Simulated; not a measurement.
# V2Mn4O8, PBE +U: a self-consistent calculation at fixed positions

Program: an electronic-structure code (development build), plane waves with its own PAW datasets. The cell is a known structure type with other elements put in, at an estimated volume. It was generated, and needn't be a real material.

## Input

Lengths are in Å, energies in eV and positions fractional. Keys for the starting density, mixing and convergence are left out.

```yaml
crystal:
  lattice:
    - [0.0, 4.28180608, 4.28180608]
    - [4.28180608, 0.0, 4.28180608]
    - [4.28180608, 4.28180608, 0.0]
  atoms:
    - { symbol: V, position: [0.125, 0.125, 0.125], spin: 2.0 }
    - { symbol: V, position: [0.875, 0.875, 0.875], spin: 2.0 }
    - { symbol: Mn, position: [0.5, 0.5, 0.5], spin: 4.5 }
    - { symbol: Mn, position: [0.0, 0.5, 0.5], spin: -4.5 }
    - { symbol: Mn, position: [0.5, 0.5, 0.0], spin: -4.5 }
    - { symbol: Mn, position: [0.5, 0.0, 0.5], spin: -4.5 }
    - { symbol: O, position: [0.2605, 0.2605, 0.2605] }
    - { symbol: O, position: [0.2815, 0.7395, 0.7395] }
    - { symbol: O, position: [0.2605, 0.2605, 0.7185] }
    - { symbol: O, position: [0.7395, 0.2815, 0.7395] }
    - { symbol: O, position: [0.7185, 0.2605, 0.2605] }
    - { symbol: O, position: [0.7395, 0.7395, 0.7395] }
    - { symbol: O, position: [0.2605, 0.7185, 0.2605] }
    - { symbol: O, position: [0.7395, 0.7395, 0.2815] }
kpoints:
  mp_grid: { grid: [4, 4, 4], shift: [0.0, 0.0, 0.0] }
magnetization:
  spin_polarized: true
scf:
  occupations: { method: cold, width: 0.1553 }
hamiltonian:
  pseudopotentials: { kind: paw }
  xc: pbe
  hubbard:
    projectors: all-electron-ortho-atomic
    sites:
      - { species: Mn, l: d, u_eff: 1.48 }
      - { species: V, l: d, u_eff: 5.09 }
basis:
  ecutwfc: 420
```

## Result

- Free energy: -25954.9123 eV per cell, -1853.9223 eV per atom (its zero depends on the PAW datasets)
- Energy extrapolated to zero smearing: -25954.9104 eV per cell
- Valence electrons: 134
- k-points at the start of the run: 13
- Spin: collinear
- Total spin moment of the cell: about -22.0 μB

Electrons near each atom are the smooth valence density's integral over a sphere (radii in Å: V 1.40, Mn 1.40, O 0.95). The spheres may overlap, only waves up to 11 Å⁻¹ are summed, and the values aren't ionic charges. The spin moments are the program's own, from other spheres that don't overlap.

| Atom | Electrons | Spin moment, μB |
|---|---|---|
| V 1 | 12.26 | -1.84 |
| V 2 | 12.26 | -1.84 |
| Mn 3 | 14.72 | -3.72 |
| Mn 4 | 14.72 | -3.72 |
| Mn 5 | 14.72 | -3.72 |
| Mn 6 | 14.72 | -3.72 |
| O 7 | 5.73 | 0.00 |
| O 8 | 5.73 | 0.00 |
| O 9 | 5.73 | 0.00 |
| O 10 | 5.73 | 0.00 |
| O 11 | 5.73 | 0.00 |
| O 12 | 5.73 | 0.00 |
| O 13 | 5.73 | 0.00 |
| O 14 | 5.73 | 0.00 |

Long-wave Fourier components of the smooth valence density, as its integral over the cell times exp(-iG·r), in electrons:

| h k l | d, Å | Re | Im |
|---|---|---|---|
| 0 0 1 | 4.944 | -14.8 | 0.00 |
| 0 1 0 | 4.944 | -14.8 | 0.00 |
| 1 0 0 | 4.944 | -14.8 | 0.00 |
| 1 1 1 | 4.944 | 14.8 | 0.00 |
| 1 2 1 | 3.028 | -17.1 | 0.00 |
| 2 1 1 | 3.028 | -17.1 | 0.00 |
| 0 1 -1 | 3.028 | 17.1 | 0.00 |
| 1 0 -1 | 3.028 | 17.1 | 0.00 |
| 1 1 2 | 3.028 | -17.1 | 0.00 |
| 1 -1 0 | 3.028 | 17.1 | 0.00 |
| 0 1 2 | 2.582 | -28.2 | 0.00 |
| 0 2 1 | 2.582 | -28.2 | 0.00 |
| 1 0 2 | 2.582 | -28.2 | 0.00 |
| 1 1 -1 | 2.582 | 28.2 | 0.00 |

This state isn't known to be the ground state.
